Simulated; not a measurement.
# Pb2Sb2O4Br2, r2SCAN: a self-consistent calculation at fixed positions

Program: an electronic-structure code (development build), plane waves with its own PAW datasets. The cell is a known structure type with other elements put in, at an estimated volume. It was generated, and needn't be a real material.

## Input

Lengths are in Å, energies in eV and positions fractional. Keys for the starting density, mixing and convergence are left out.

```yaml
crystal:
  lattice:
    - [5.756158, 0.0, 0.0]
    - [2.878079, -6.289858, 0.0]
    - [0.0, 0.0, -5.596921]
  atoms:
    - { symbol: Pb, position: [0.3812, 0.2376, 0.75] }
    - { symbol: Pb, position: [0.6188, 0.7624, 0.25] }
    - { symbol: Sb, position: [0.0795, 0.841, 0.75] }
    - { symbol: Sb, position: [0.9205, 0.159, 0.25] }
    - { symbol: O, position: [0.2183, 0.0, 0.0] }
    - { symbol: O, position: [0.7817, 0.0, 0.5] }
    - { symbol: O, position: [0.7817, 0.0, 0.0] }
    - { symbol: O, position: [0.2183, 0.0, 0.5] }
    - { symbol: Br, position: [0.7458, 0.5084, 0.75] }
    - { symbol: Br, position: [0.2542, 0.4916, 0.25] }
kpoints:
  mp_grid: { grid: [4, 3, 3], shift: [0.5, 0.5, 0.5] }
magnetization:
  spin_polarized: false
scf:
  occupations: { method: fermi_dirac, width: 0.1249 }
  lower_state_search: "off"
hamiltonian:
  pseudopotentials: { kind: paw }
  xc: r2scan
basis:
  ecutwfc: 500
```

## Result

- Free energy: -44702.9226 eV per cell, -4470.2923 eV per atom (its zero depends on the PAW datasets)
- Energy extrapolated to zero smearing: -44702.9226 eV per cell
- Valence electrons: 96
- k-points at the start of the run: 12
- Spin: not polarised

Electrons near each atom are the smooth valence density's integral over a sphere (radii in Å: Pb 1.40, Sb 1.40, O 0.95, Br 1.40). The spheres may overlap, only waves up to 11 Å⁻¹ are summed, and the values aren't ionic charges.

| Atom | Electrons |
|---|---|
| Pb 1 | 11.74 |
| Pb 2 | 11.74 |
| Sb 3 | 13.09 |
| Sb 4 | 13.09 |
| O 5 | 5.69 |
| O 6 | 5.69 |
| O 7 | 5.69 |
| O 8 | 5.69 |
| Br 9 | 6.10 |
| Br 10 | 6.10 |

Long-wave Fourier components of the smooth valence density, as its integral over the cell times exp(-iG·r), in electrons:

| h k l | d, Å | Re | Im |
|---|---|---|---|
| 0 1 0 | 6.290 | 26.7 | 0.00 |
| 1 0 0 | 5.234 | 9.22 | 0.00 |
| 1 1 0 | 5.234 | 9.22 | 0.00 |
| 0 1 1 | 4.181 | 0.47 | 0.00 |
| 0 1 -1 | 4.181 | -0.47 | 0.00 |
| 1 0 1 | 3.823 | 14.2 | 0.00 |
| 1 0 -1 | 3.823 | -14.2 | 0.00 |
| 1 1 1 | 3.823 | -14.2 | 0.00 |
| 1 1 -1 | 3.823 | 14.2 | 0.00 |
| 1 2 0 | 3.389 | 15.8 | 0.00 |
| 1 -1 0 | 3.389 | 15.8 | 0.00 |
| 0 2 0 | 3.145 | 1.70 | 0.00 |
| 1 2 1 | 2.899 | -33.7 | 0.00 |
| 1 2 -1 | 2.899 | 33.7 | 0.00 |

This state isn't known to be the ground state.
